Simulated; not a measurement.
# Pb4Fe3F8Cl, PBE: a self-consistent calculation at fixed positions

Program: an electronic-structure code (development build), plane waves with its own PAW datasets. The cell is a known structure type with other elements put in, at an estimated volume. It was generated, and needn't be a real material.

## Input

Lengths are in Å, energies in eV and positions fractional. Keys for the starting density, mixing and convergence are left out.

```yaml
crystal:
  lattice:
    - [4.030121, 0.0, 0.0]
    - [0.0, 4.030121, 0.0]
    - [0.0, 0.0, 15.740089]
  atoms:
    - { symbol: Pb, position: [0.0, 0.0, 0.0] }
    - { symbol: Pb, position: [0.0, 0.0, 0.237] }
    - { symbol: Pb, position: [0.0, 0.0, 0.501] }
    - { symbol: Pb, position: [0.0, 0.0, 0.745] }
    - { symbol: Fe, position: [0.5, 0.5, 0.363] }
    - { symbol: Fe, position: [0.5, 0.5, 0.619] }
    - { symbol: Fe, position: [0.5, 0.5, 0.87] }
    - { symbol: F, position: [0.5, 0.0, 0.339] }
    - { symbol: F, position: [0.0, 0.5, 0.339] }
    - { symbol: F, position: [0.5, 0.5, 0.478] }
    - { symbol: F, position: [0.5, 0.0, 0.607] }
    - { symbol: F, position: [0.0, 0.5, 0.607] }
    - { symbol: F, position: [0.5, 0.5, 0.747] }
    - { symbol: F, position: [0.5, 0.0, 0.915] }
    - { symbol: F, position: [0.0, 0.5, 0.915] }
    - { symbol: Cl, position: [0.5, 0.5, 0.121] }
kpoints:
  mp_grid: { grid: [5, 5, 2], shift: [0.0, 0.0, 0.5] }
magnetization:
  spin_polarized: false
scf:
  occupations: { method: fermi_dirac, width: 0.0445 }
  lower_state_search: "off"
hamiltonian:
  pseudopotentials: { kind: paw }
  xc: pbe
basis:
  ecutwfc: 420
```

## Result

- Free energy: -68605.9654 eV per cell, -4287.8728 eV per atom (its zero depends on the PAW datasets)
- Energy extrapolated to zero smearing: -68605.9056 eV per cell
- Valence electrons: 167
- k-points at the start of the run: 6
- Spin: not polarised

Electrons near each atom are the smooth valence density's integral over a sphere (radii in Å: Pb 1.40, Fe 1.40, F 0.96, Cl 1.28). The spheres may overlap, only waves up to 11 Å⁻¹ are summed, and the values aren't ionic charges.

| Atom | Electrons |
|---|---|
| Pb 1 | 11.81 |
| Pb 2 | 11.78 |
| Pb 3 | 11.78 |
| Pb 4 | 11.82 |
| Fe 5 | 16.03 |
| Fe 6 | 15.83 |
| Fe 7 | 15.54 |
| F 8 | 6.70 |
| F 9 | 6.70 |
| F 10 | 6.74 |
| F 11 | 6.71 |
| F 12 | 6.71 |
| F 13 | 6.71 |
| F 14 | 6.70 |
| F 15 | 6.70 |
| Cl 16 | 6.14 |

Long-wave Fourier components of the smooth valence density, as its integral over the cell times exp(-iG·r), in electrons:

| h k l | d, Å | Re | Im |
|---|---|---|---|
| 0 0 1 | 15.740 | -18.7 | 15.6 |
| 0 0 2 | 7.870 | 1.70 | 18.0 |
| 0 0 3 | 5.247 | 16.9 | 22.2 |
| 0 1 0 | 4.030 | -18.3 | 0.00 |
| 1 0 0 | 4.030 | -18.3 | 0.00 |
| 0 0 4 | 3.935 | -19.7 | -4.97 |
| 0 1 1 | 3.904 | 12.2 | -10.2 |
| 0 1 -1 | 3.904 | 12.2 | 10.2 |
| 1 0 1 | 3.904 | 12.2 | -10.2 |
| 1 0 -1 | 3.904 | 12.2 | 10.2 |
| 0 1 2 | 3.587 | 1.82 | -11.5 |
| 0 1 -2 | 3.587 | 1.82 | 11.5 |
| 1 0 2 | 3.587 | 1.82 | -11.5 |
| 1 0 -2 | 3.587 | 1.82 | 11.5 |

This state isn't known to be the ground state.
